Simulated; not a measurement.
# Lu4Si4Fe4, RPBE: a self-consistent calculation at fixed positions

Program: an electronic-structure code (development build), plane waves with its own PAW datasets. The cell is a known structure type with other elements put in, at an estimated volume. It was generated, and needn't be a real material.

## Input

Lengths are in Å, energies in eV and positions fractional. Keys for the starting density, mixing and convergence are left out.

```yaml
crystal:
  lattice:
    - [6.811602, 0.0, 0.0]
    - [0.0, 3.957121, 0.0]
    - [0.0, 0.0, 7.829348]
  atoms:
    - { symbol: Lu, position: [0.02488, 0.25, 0.67835] }
    - { symbol: Lu, position: [0.47512, 0.75, 0.17835] }
    - { symbol: Lu, position: [0.52488, 0.25, 0.82165] }
    - { symbol: Lu, position: [0.97512, 0.75, 0.32165] }
    - { symbol: Si, position: [0.2742, 0.25, 0.3765] }
    - { symbol: Si, position: [0.2258, 0.75, 0.8765] }
    - { symbol: Si, position: [0.7742, 0.25, 0.1235] }
    - { symbol: Si, position: [0.7258, 0.75, 0.6235] }
    - { symbol: Fe, position: [0.1378, 0.25, 0.0572] }
    - { symbol: Fe, position: [0.3622, 0.75, 0.5572] }
    - { symbol: Fe, position: [0.6378, 0.25, 0.4428] }
    - { symbol: Fe, position: [0.8622, 0.75, 0.9428] }
kpoints:
  mp_grid: { grid: [3, 5, 3], shift: [0.5, 0.5, 0.0] }
magnetization:
  spin_polarized: false
scf:
  occupations: { method: fermi_dirac }
  lower_state_search: "off"
hamiltonian:
  pseudopotentials: { kind: paw }
  xc: rpbe
basis:
  ecutwfc: 420
```

## Result

- Free energy: -79481.1017 eV per cell, -6623.4251 eV per atom (its zero depends on the PAW datasets)
- Energy extrapolated to zero smearing: -79480.8499 eV per cell
- Valence electrons: 180
- k-points at the start of the run: 12
- Spin: not polarised

Electrons near each atom are the smooth valence density's integral over a sphere (radii in Å: Lu 1.40, Si 1.40, Fe 1.40). The spheres may overlap, only waves up to 11 Å⁻¹ are summed, and the values aren't ionic charges.

| Atom | Electrons |
|---|---|
| Lu 1 | 22.93 |
| Lu 2 | 22.93 |
| Lu 3 | 22.93 |
| Lu 4 | 22.93 |
| Si 5 | 3.51 |
| Si 6 | 3.51 |
| Si 7 | 3.51 |
| Si 8 | 3.51 |
| Fe 9 | 15.62 |
| Fe 10 | 15.62 |
| Fe 11 | 15.62 |
| Fe 12 | 15.62 |

Long-wave Fourier components of the smooth valence density, as its integral over the cell times exp(-iG·r), in electrons:

| h k l | d, Å | Re | Im |
|---|---|---|---|
| 1 0 1 | 5.139 | -1.51 | 0.00 |
| 1 0 -1 | 5.139 | -1.51 | 0.00 |
| 0 0 2 | 3.915 | -9.36 | 0.00 |
| 0 1 1 | 3.532 | 45.3 | 0.00 |
| 0 1 -1 | 3.532 | -45.3 | 0.00 |
| 2 0 0 | 3.406 | 56.4 | 0.00 |
| 1 0 2 | 3.394 | -27.6 | 0.00 |
| 1 0 -2 | 3.394 | 27.6 | 0.00 |
| 1 1 1 | 3.135 | -25.3 | 0.00 |
| 1 1 -1 | 3.135 | -25.3 | 0.00 |
| 1 -1 1 | 3.135 | 25.3 | 0.00 |
| 1 -1 -1 | 3.135 | 25.3 | 0.00 |
| 2 0 1 | 3.123 | 4.27 | 0.00 |
| 2 0 -1 | 3.123 | -4.27 | 0.00 |

This state isn't known to be the ground state.
